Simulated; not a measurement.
# O6Ba2Pb2, r2SCAN: a self-consistent calculation at fixed positions

Program: an electronic-structure code (development build), plane waves with its own PAW datasets. The cell is disordered. It was generated, and needn't be a real material.

## Input

Lengths are in Å, energies in eV and positions fractional. Keys for the starting density, mixing and convergence are left out.

```yaml
crystal:
  lattice:
    - [5.151995, 0.326754, -0.231352]
    - [0.324152, 5.679074, 0.676725]
    - [-0.659427, 0.806971, 5.677256]
  atoms:
    - { symbol: O, position: [0.785078, 0.816783, 0.30377] }
    - { symbol: O, position: [0.643832, 0.499826, 0.989231] }
    - { symbol: Ba, position: [0.321695, 0.726655, 0.430567] }
    - { symbol: Ba, position: [0.879419, 0.890741, 0.852358] }
    - { symbol: Pb, position: [0.101565, 0.272351, 0.32843] }
    - { symbol: Pb, position: [0.890428, 0.438163, 0.666433] }
    - { symbol: O, position: [0.469561, 0.252003, 0.652629] }
    - { symbol: O, position: [0.746544, 0.187422, 0.117827] }
    - { symbol: O, position: [0.307604, 0.290448, 0.890789] }
    - { symbol: O, position: [0.577226, 0.113689, 0.385466] }
kpoints:
  mp_grid: { grid: [4, 4, 4], shift: [0.5, 0.0, 0.0] }
magnetization:
  spin_polarized: false
scf:
  occupations: { method: gaussian, width: 0.039 }
  lower_state_search: "off"
hamiltonian:
  pseudopotentials: { kind: paw }
  xc: r2scan
basis:
  ecutwfc: 500
```

## Result

- Free energy: -39168.1182 eV per cell, -3916.8118 eV per atom (its zero depends on the PAW datasets)
- Energy extrapolated to zero smearing: -39168.1180 eV per cell
- Valence electrons: 84
- k-points at the start of the run: 32
- Spin: not polarised

Electrons near each atom are the smooth valence density's integral over a sphere (radii in Å: O 0.95, Ba 1.40, Pb 1.40). The spheres may overlap, only waves up to 11 Å⁻¹ are summed, and the values aren't ionic charges.

| Atom | Electrons |
|---|---|
| O 1 | 5.53 |
| O 2 | 5.46 |
| Ba 3 | 7.49 |
| Ba 4 | 7.46 |
| Pb 5 | 12.15 |
| Pb 6 | 12.19 |
| O 7 | 5.51 |
| O 8 | 5.44 |
| O 9 | 5.45 |
| O 10 | 5.45 |

Long-wave Fourier components of the smooth valence density, as its integral over the cell times exp(-iG·r), in electrons:

| h k l | d, Å | Re | Im |
|---|---|---|---|
| 0 0 1 | 5.495 | -8.41 | -1.90 |
| 0 1 0 | 5.480 | -6.16 | -18.8 |
| 1 0 0 | 5.046 | 4.51 | 10.7 |
| 0 1 1 | 4.542 | 1.02 | -10.1 |
| 1 0 -1 | 4.114 | 0.27 | 7.10 |
| 1 1 0 | 4.043 | -9.17 | 2.42 |
| 1 -1 0 | 3.451 | 1.35 | 0.30 |
| 0 1 -1 | 3.443 | -1.89 | 9.58 |
| 1 0 1 | 3.416 | -2.46 | 5.59 |
| 1 -1 -1 | 3.413 | -2.39 | -3.76 |
| 1 1 1 | 3.340 | 6.46 | 2.44 |
| 1 1 -1 | 3.179 | 8.28 | 2.92 |
| 0 1 2 | 2.775 | -6.28 | 10.9 |
| 0 2 1 | 2.769 | -2.31 | 11.0 |

This state isn't known to be the ground state.
